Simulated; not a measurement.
# N9Ta2Na2Ca3, PBE: a self-consistent calculation at fixed positions

Program: an electronic-structure code (development build), plane waves with its own PAW datasets. The cell is a known structure type with other elements put in, then strained and with its atoms displaced. It was generated, and needn't be a real material.

## Input

Lengths are in Å, energies in eV and positions fractional. Keys for the starting density, mixing and convergence are left out.

```yaml
crystal:
  lattice:
    - [2.885845, 5.089727, -0.128442]
    - [-2.775724, 5.026149, -0.059061]
    - [-2.907924, 1.505189, 7.863494]
  atoms:
    - { symbol: "N", position: [0.167846, 0.043409, 0.315596] }
    - { symbol: "N", position: [0.783825, 0.852683, 0.317253] }
    - { symbol: "N", position: [0.370032, 0.476287, 0.313737] }
    - { symbol: "N", position: [0.22035, 0.943317, 0.697183] }
    - { symbol: "N", position: [0.629132, 0.15068, 0.690513] }
    - { symbol: "N", position: [0.845169, 0.513814, 0.683741] }
    - { symbol: "N", position: [0.266435, 0.724252, 0.004635] }
    - { symbol: "N", position: [0.007297, 0.251906, 0.00704] }
    - { symbol: "N", position: [0.737047, 0.996155, 0.001745] }
    - { symbol: Ta, position: [0.046815, 0.890911, 0.182779] }
    - { symbol: Ta, position: [0.938784, 0.142568, 0.805603] }
    - { symbol: Na, position: [0.205032, 0.59976, 0.610391] }
    - { symbol: Na, position: [0.789419, 0.401774, 0.391176] }
    - { symbol: Ca, position: [0.368467, 0.258596, 0.10512] }
    - { symbol: Ca, position: [0.634852, 0.74466, 0.88757] }
    - { symbol: Ca, position: [0.498744, 0.006309, 0.498232] }
kpoints:
  mp_grid: { grid: [4, 4, 3], shift: [0.5, 0.0, 0.0] }
magnetization:
  spin_polarized: false
scf:
  occupations: { method: fermi_dirac }
  lower_state_search: "off"
hamiltonian:
  pseudopotentials: { kind: paw }
  xc: pbe
basis:
  ecutwfc: 420
```

## Result

- Free energy: -31743.2261 eV per cell, -1983.9516 eV per atom (its zero depends on the PAW datasets)
- Energy extrapolated to zero smearing: -31743.0342 eV per cell
- Valence electrons: 119
- k-points at the start of the run: 24
- Spin: not polarised

Electrons near each atom are the smooth valence density's integral over a sphere (radii in Å: N 1.02, Ta 1.40, Na 1.40, Ca 1.40). The spheres may overlap, only waves up to 11 Å⁻¹ are summed, and the values aren't ionic charges.

| Atom | Electrons |
|---|---|
| N 1 | 4.73 |
| N 2 | 4.69 |
| N 3 | 4.69 |
| N 4 | 4.77 |
| N 5 | 4.71 |
| N 6 | 4.89 |
| N 7 | 4.71 |
| N 8 | 4.87 |
| N 9 | 4.79 |
| Ta 10 | 12.16 |
| Ta 11 | 12.31 |
| Na 12 | 8.39 |
| Na 13 | 8.40 |
| Ca 14 | 8.81 |
| Ca 15 | 8.78 |
| Ca 16 | 8.81 |

Long-wave Fourier components of the smooth valence density, as its integral over the cell times exp(-iG·r), in electrons:

| h k l | d, Å | Re | Im |
|---|---|---|---|
| 0 0 1 | 7.854 | 3.83 | 0.41 |
| 1 1 0 | 4.980 | 8.76 | -0.47 |
| 1 0 0 | 4.838 | 8.09 | 0.56 |
| 0 1 1 | 4.794 | 8.75 | -1.25 |
| 1 0 -1 | 4.656 | 14.8 | -0.56 |
| 1 1 1 | 4.584 | 14.8 | -0.76 |
| 0 1 0 | 4.515 | 15.6 | -1.55 |
| 0 0 2 | 3.927 | -4.66 | -0.69 |
| 1 1 -1 | 3.908 | -4.53 | 1.04 |
| 0 1 2 | 3.769 | -3.22 | 0.25 |
| 1 0 1 | 3.733 | -1.20 | -0.26 |
| 1 0 -2 | 3.493 | 8.16 | 1.05 |
| 0 1 -1 | 3.390 | 8.65 | 0.87 |
| 1 1 2 | 3.385 | 8.00 | 0.94 |

This state isn't known to be the ground state.
